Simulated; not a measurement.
# Rb2Au2Se2, HSE06: a self-consistent calculation at fixed positions

Program: an electronic-structure code (development build), plane waves with its own PAW datasets. The cell is a known structure type with other elements put in, at an estimated volume. It was generated, and needn't be a real material.

## Input

Lengths are in Å, energies in eV and positions fractional. Keys for the starting density, mixing and convergence are left out.

```yaml
crystal:
  lattice:
    - [3.428525, 4.19283, 0.0]
    - [3.428525, -4.19283, 0.0]
    - [0.0, 0.0, -6.812638]
  atoms:
    - { symbol: Rb, position: [0.3753, 0.6247, 0.75] }
    - { symbol: Rb, position: [0.6247, 0.3753, 0.25] }
    - { symbol: Au, position: [0.0, 0.0, 0.0] }
    - { symbol: Au, position: [0.0, 0.0, 0.5] }
    - { symbol: Se, position: [0.8, 0.2, 0.75] }
    - { symbol: Se, position: [0.2, 0.8, 0.25] }
kpoints:
  mp_grid: { grid: [2, 2, 2], shift: [0, 0, 0] }
magnetization:
  spin_polarized: false
scf:
  occupations: { method: fermi_dirac, width: 0.0173 }
hamiltonian:
  pseudopotentials: { kind: paw }
  xc: hse06
basis:
  ecutwfc: 420
```

## Result

The hybrid ran on the mesh above. Its free energy and density were then corrected to a 4×4×3 mesh, by adding the change that a PBE run showed between the two meshes.

- Free energy: -43790.0392 eV per cell, -7298.3399 eV per atom (its zero depends on the PAW datasets)
- Valence electrons: 88
- k-points at the start of the run: 6
- Spin: not polarised

Electrons near each atom are the smooth valence density's integral over a sphere (radii in Å: Rb 1.40, Au 1.40, Se 1.40). The spheres may overlap, only waves up to 11 Å⁻¹ are summed, and the values aren't ionic charges.

| Atom | Electrons |
|---|---|
| Rb 1 | 7.45 |
| Rb 2 | 7.45 |
| Au 3 | 17.96 |
| Au 4 | 17.96 |
| Se 5 | 15.24 |
| Se 6 | 15.24 |

Long-wave Fourier components of the smooth valence density, as its integral over the cell times exp(-iG·r), in electrons:

| h k l | d, Å | Re | Im |
|---|---|---|---|
| 0 1 0 | 5.308 | 31.6 | 0.00 |
| 1 0 0 | 5.308 | 31.6 | 0.00 |
| 1 -1 0 | 4.193 | 8.22 | 0.00 |
| 0 1 1 | 4.187 | 16.6 | 0.00 |
| 0 1 -1 | 4.187 | -16.6 | 0.00 |
| 1 0 1 | 4.187 | -16.6 | 0.00 |
| 1 0 -1 | 4.187 | 16.6 | 0.00 |
| 1 -1 1 | 3.571 | -24.2 | 0.00 |
| 1 -1 -1 | 3.571 | 24.2 | 0.00 |
| 1 1 0 | 3.429 | 59.0 | 0.00 |
| 0 0 2 | 3.406 | -7.41 | 0.00 |
| 0 1 2 | 2.867 | 21.7 | 0.00 |
| 0 1 -2 | 2.867 | 21.7 | 0.00 |
| 1 0 2 | 2.867 | 21.7 | 0.00 |

This state isn't known to be the ground state.
